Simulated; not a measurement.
# Sn4Ni4Sc4, r2SCAN: a self-consistent calculation at fixed positions

Program: an electronic-structure code (development build), plane waves with its own PAW datasets. The cell matches entry 1522179 of the Crystallography Open Database, at 0.979 times its volume per atom.

## Input

Lengths are in Å, energies in eV and positions fractional. Keys for the starting density, mixing and convergence are left out.

```yaml
crystal:
  lattice:
    - [6.57805561, 0.0, 0.0]
    - [0.0, 4.30229659, 0.0]
    - [0.0, 0.0, 7.48260031]
  atoms:
    - { symbol: Sn, position: [0.2161, 0.25, 0.592] }
    - { symbol: Sn, position: [0.2839, 0.75, 0.092] }
    - { symbol: Sn, position: [0.7161, 0.25, 0.908] }
    - { symbol: Sn, position: [0.7839, 0.75, 0.408] }
    - { symbol: Ni, position: [0.802, 0.25, 0.569] }
    - { symbol: Ni, position: [0.698, 0.75, 0.069] }
    - { symbol: Ni, position: [0.302, 0.25, 0.931] }
    - { symbol: Ni, position: [0.198, 0.75, 0.431] }
    - { symbol: Sc, position: [0.538, 0.25, 0.285] }
    - { symbol: Sc, position: [0.962, 0.75, 0.785] }
    - { symbol: Sc, position: [0.038, 0.25, 0.215] }
    - { symbol: Sc, position: [0.462, 0.75, 0.715] }
kpoints:
  mp_grid: { grid: [3, 4, 3], shift: [0.0, 0.0, 0.5] }
magnetization:
  spin_polarized: false
scf:
  occupations: { method: fermi_dirac }
  lower_state_search: "off"
hamiltonian:
  pseudopotentials: { kind: paw }
  xc: r2scan
basis:
  ecutwfc: 500
```

## Result

- Free energy: -56105.3242 eV per cell, -4675.4437 eV per atom (its zero depends on the PAW datasets)
- Energy extrapolated to zero smearing: -56105.2372 eV per cell
- Valence electrons: 172
- k-points at the start of the run: 12
- Spin: not polarised

Electrons near each atom are the smooth valence density's integral over a sphere (radii in Å: Sn 1.40, Ni 1.38, Sc 1.40). The spheres may overlap, only waves up to 11 Å⁻¹ are summed, and the values aren't ionic charges.

| Atom | Electrons |
|---|---|
| Sn 1 | 12.63 |
| Sn 2 | 12.63 |
| Sn 3 | 12.63 |
| Sn 4 | 12.63 |
| Ni 5 | 17.86 |
| Ni 6 | 17.86 |
| Ni 7 | 17.86 |
| Ni 8 | 17.86 |
| Sc 9 | 9.54 |
| Sc 10 | 9.54 |
| Sc 11 | 9.54 |
| Sc 12 | 9.54 |

Long-wave Fourier components of the smooth valence density, as its integral over the cell times exp(-iG·r), in electrons:

| h k l | d, Å | Re | Im |
|---|---|---|---|
| 1 0 1 | 4.940 | -19.4 | 0.00 |
| 1 0 -1 | 4.940 | -19.4 | 0.00 |
| 0 0 2 | 3.741 | 27.5 | 0.00 |
| 0 1 1 | 3.730 | 17.4 | 0.00 |
| 0 1 -1 | 3.730 | -17.4 | 0.00 |
| 2 0 0 | 3.289 | -53.6 | 0.00 |
| 1 0 2 | 3.252 | 6.87 | 0.00 |
| 1 0 -2 | 3.252 | -6.87 | 0.00 |
| 1 1 1 | 3.244 | -21.6 | 0.00 |
| 1 1 -1 | 3.244 | -21.6 | 0.00 |
| 1 -1 1 | 3.244 | 21.6 | 0.00 |
| 1 -1 -1 | 3.244 | 21.6 | 0.00 |
| 2 0 1 | 3.011 | -18.0 | 0.00 |
| 2 0 -1 | 3.011 | 18.0 | 0.00 |

This state isn't known to be the ground state.
